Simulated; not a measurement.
# AgSb2F12, PBE: a self-consistent calculation at fixed positions

Program: an electronic-structure code (development build), plane waves with its own PAW datasets. The cell is a slab in vacuum. It was generated, and needn't be a real material.

## Input

Lengths are in Å, energies in eV and positions fractional. Keys for the starting density, mixing and convergence are left out.

```yaml
crystal:
  lattice:
    - [5.498716, 0.0, 0.0]
    - [-1.174934, -9.46487, 0.0]
    - [0.0, 0.0, 11.552354]
  atoms:
    - { symbol: Ag, position: [0.897732, 0.447752, 0.127461] }
    - { symbol: Sb, position: [0.89057, 0.051833, 0.317793] }
    - { symbol: Sb, position: [0.404035, 0.577675, 0.31377] }
    - { symbol: F, position: [0.377438, 0.174909, 0.085247] }
    - { symbol: F, position: [0.324136, 0.675814, 0.166153] }
    - { symbol: F, position: [0.201529, 0.165558, 0.355285] }
    - { symbol: F, position: [0.119389, 0.458529, 0.268823] }
    - { symbol: F, position: [0.592002, 0.96804, 0.290344] }
    - { symbol: F, position: [0.718357, 0.68385, 0.337302] }
    - { symbol: F, position: [0.041408, 0.937932, 0.227755] }
    - { symbol: F, position: [0.675003, 0.937444, 0.01247] }
    - { symbol: F, position: [0.174588, 0.414519, 0.036364] }
    - { symbol: F, position: [0.515534, 0.444675, 0.229687] }
    - { symbol: F, position: [0.865697, 0.174387, 0.175162] }
    - { symbol: F, position: [0.819802, 0.676767, 0.057367] }
kpoints:
  mp_grid: { grid: [4, 2, 1], shift: [0.5, 0.5, 0.0] }
magnetization:
  spin_polarized: false
scf:
  occupations: { method: fermi_dirac }
  lower_state_search: "off"
hamiltonian:
  pseudopotentials: { kind: paw }
  xc: pbe
basis:
  ecutwfc: 420
```

## Result

- Free energy: -30242.3456 eV per cell, -2016.1564 eV per atom (its zero depends on the PAW datasets)
- Energy extrapolated to zero smearing: -30241.9884 eV per cell
- Valence electrons: 133
- k-points at the start of the run: 4
- Spin: not polarised

Electrons near each atom are the smooth valence density's integral over a sphere (radii in Å: Ag 1.40, Sb 1.40, F 0.96). The spheres may overlap, only waves up to 11 Å⁻¹ are summed, and the values aren't ionic charges.

| Atom | Electrons |
|---|---|
| Ag 1 | 17.90 |
| Sb 2 | 14.08 |
| Sb 3 | 13.98 |
| F 4 | 6.35 |
| F 5 | 6.63 |
| F 6 | 6.65 |
| F 7 | 6.78 |
| F 8 | 6.76 |
| F 9 | 6.70 |
| F 10 | 6.76 |
| F 11 | 6.31 |
| F 12 | 6.56 |
| F 13 | 6.82 |
| F 14 | 6.63 |
| F 15 | 6.41 |

Long-wave Fourier components of the smooth valence density, as the integral over the cell of the density times exp(-iG·r), in electrons:

| h k l | d, Å | Re | Im |
|---|---|---|---|
| 0 0 1 | 11.552 | 26.0 | -97.7 |
| 0 1 0 | 9.465 | -14.7 | -4.20 |
| 0 1 1 | 7.321 | -16.4 | 6.94 |
| 0 1 -1 | 7.321 | -9.84 | -15.3 |
| 0 0 2 | 5.776 | -33.3 | -10.1 |
| 1 0 0 | 5.457 | 11.7 | 8.92 |
| 1 -1 0 | 5.002 | 11.6 | 28.6 |
| 1 0 1 | 4.934 | 12.3 | -1.46 |
| 1 0 -1 | 4.934 | 4.10 | 15.5 |
| 0 1 2 | 4.931 | -6.83 | 18.4 |
| 0 1 -2 | 4.931 | 9.32 | -19.7 |
| 0 2 0 | 4.732 | 33.3 | -13.5 |
| 1 -1 1 | 4.590 | 5.49 | -14.2 |
| 1 -1 -1 | 4.590 | -38.5 | 5.46 |

This state isn't known to be the ground state.
